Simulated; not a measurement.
# Zn16O16, PBE +U: a self-consistent calculation at fixed positions

Program: an electronic-structure code (development build), plane waves with its own PAW datasets. The cell is a crystal's, with a point defect. It was generated, and needn't be a real material.

## Input

Lengths are in Å, energies in eV and positions fractional. Keys for the starting density, mixing and convergence are left out.

```yaml
crystal:
  lattice:
    - [6.48055763, 0.0, 0.0]
    - [-3.24027881, 5.61232753, 0.0]
    - [0.0, 0.0, 10.46610056]
  atoms:
    - { symbol: Zn, position: [0.166666667, 0.833333333, 0.0] }
    - { symbol: Zn, position: [0.166666667, 0.833333333, 0.5] }
    - { symbol: Zn, position: [0.185465889, 0.342732944, 0.003412059] }
    - { symbol: Zn, position: [0.166666667, 0.333333333, 0.5] }
    - { symbol: Zn, position: [0.657267056, 0.814534111, 0.003412059] }
    - { symbol: Zn, position: [0.666666667, 0.833333333, 0.5] }
    - { symbol: Zn, position: [0.657267056, 0.342732944, 0.003412059] }
    - { symbol: Zn, position: [0.666666667, 0.333333333, 0.5] }
    - { symbol: Zn, position: [0.333333333, 0.666666667, 0.25] }
    - { symbol: Zn, position: [0.333333333, 0.666666667, 0.75] }
    - { symbol: Zn, position: [0.333333333, 0.166666667, 0.25] }
    - { symbol: Zn, position: [0.333333333, 0.166666667, 0.75] }
    - { symbol: Zn, position: [0.833333333, 0.666666667, 0.25] }
    - { symbol: Zn, position: [0.833333333, 0.666666667, 0.75] }
    - { symbol: Zn, position: [0.833333333, 0.166666667, 0.25] }
    - { symbol: Zn, position: [0.833333333, 0.166666667, 0.739357347] }
    - { symbol: O, position: [0.166666667, 0.833333333, 0.1895] }
    - { symbol: O, position: [0.166666667, 0.833333333, 0.6895] }
    - { symbol: O, position: [0.166666667, 0.333333333, 0.1895] }
    - { symbol: O, position: [0.166666667, 0.333333333, 0.6895] }
    - { symbol: O, position: [0.666666667, 0.833333333, 0.1895] }
    - { symbol: O, position: [0.666666667, 0.833333333, 0.6895] }
    - { symbol: O, position: [0.666666667, 0.333333333, 0.1895] }
    - { symbol: O, position: [0.666666667, 0.333333333, 0.6895] }
    - { symbol: O, position: [0.333333333, 0.666666667, 0.4395] }
    - { symbol: O, position: [0.333333333, 0.666666667, 0.9395] }
    - { symbol: O, position: [0.333333333, 0.166666667, 0.4395] }
    - { symbol: O, position: [0.333333333, 0.166666667, 0.9395] }
    - { symbol: O, position: [0.833333333, 0.666666667, 0.4395] }
    - { symbol: O, position: [0.833333333, 0.666666667, 0.9395] }
    - { symbol: O, position: [0.833333333, 0.166666667, 0.4395] }
    - { symbol: O, position: [0.833333333, 0.166666667, 0.9395], spin: 1.0 }
kpoints:
  mp_grid: { grid: [3, 3, 2], shift: [0.0, 0.0, 0.5] }
magnetization:
  spin_polarized: true
scf:
  occupations: { method: fermi_dirac, width: 0.0287 }
hamiltonian:
  pseudopotentials: { kind: paw }
  xc: pbe
  hubbard:
    projectors: all-electron-ortho-atomic
    sites: [{ species: O, l: p, u_eff: 6.38 }]
basis:
  ecutwfc: 420
total_charge: 1
```

## Result

- Free energy: -62168.1641 eV per cell, -1942.7551 eV per atom (its zero depends on the PAW datasets)
- Energy extrapolated to zero smearing: -62168.1523 eV per cell
- Valence electrons: 287
- k-points at the start of the run: 9 (the crystal's symmetry wasn't imposed)
- Spin: collinear

Electrons near each atom are the smooth valence density's integral over a sphere (radii in Å: Zn 1.40, O 0.95). The spheres may overlap, only waves up to 11 Å⁻¹ are summed, and the values aren't ionic charges. The spin moments are the program's own, from other spheres that don't overlap.

| Atom | Electrons | Spin moment, μB |
|---|---|---|
| Zn 1 | 11.73 | 0.01 |
| Zn 2 | 11.75 | 0.01 |
| Zn 3 | 11.77 | 0.02 |
| Zn 4 | 11.75 | 0.01 |
| Zn 5 | 11.77 | 0.02 |
| Zn 6 | 11.75 | 0.01 |
| Zn 7 | 11.77 | 0.02 |
| Zn 8 | 11.75 | 0.01 |
| Zn 9 | 11.76 | 0.01 |
| Zn 10 | 11.74 | 0.01 |
| Zn 11 | 11.76 | 0.01 |
| Zn 12 | 11.74 | 0.01 |
| Zn 13 | 11.76 | 0.01 |
| Zn 14 | 11.74 | 0.01 |
| Zn 15 | 11.74 | 0.01 |
| Zn 16 | 11.76 | 0.02 |
| O 17 | 5.79 | 0.01 |
| O 18 | 5.79 | 0.01 |
| O 19 | 5.79 | 0.02 |
| O 20 | 5.80 | 0.02 |
| O 21 | 5.79 | 0.02 |
| O 22 | 5.80 | 0.02 |
| O 23 | 5.79 | 0.02 |
| O 24 | 5.80 | 0.02 |
| O 25 | 5.79 | 0.01 |
| O 26 | 5.80 | 0.03 |
| O 27 | 5.79 | 0.01 |
| O 28 | 5.80 | 0.03 |
| O 29 | 5.79 | 0.01 |
| O 30 | 5.80 | 0.03 |
| O 31 | 5.79 | 0.01 |
| O 32 | 5.70 | 0.08 |

Long-wave Fourier components of the smooth valence density, as its integral over the cell times exp(-iG·r), in electrons:

| h k l | d, Å | Re | Im |
|---|---|---|---|
| 0 0 1 | 10.466 | -0.77 | -0.76 |
| 1 0 0 | 5.612 | -2.13 | -1.17 |
| 1 -1 0 | 5.612 | 2.13 | -1.17 |
| 0 1 0 | 5.612 | -2.13 | 1.17 |
| 0 0 2 | 5.233 | 0.08 | -2.67 |
| 1 0 1 | 4.946 | -2.23 | -1.57 |
| 1 0 -1 | 4.946 | -2.57 | -1.87 |
| 1 -1 1 | 4.946 | 2.57 | -1.87 |
| 1 -1 -1 | 4.946 | 2.23 | -1.57 |
| 0 1 1 | 4.946 | -2.57 | 1.87 |
| 0 1 -1 | 4.946 | -2.23 | 1.57 |
| 1 0 2 | 3.827 | -0.50 | -1.32 |
| 1 0 -2 | 3.827 | -3.22 | -0.66 |
| 1 -1 2 | 3.827 | 3.22 | -0.66 |

This state isn't known to be the ground state.
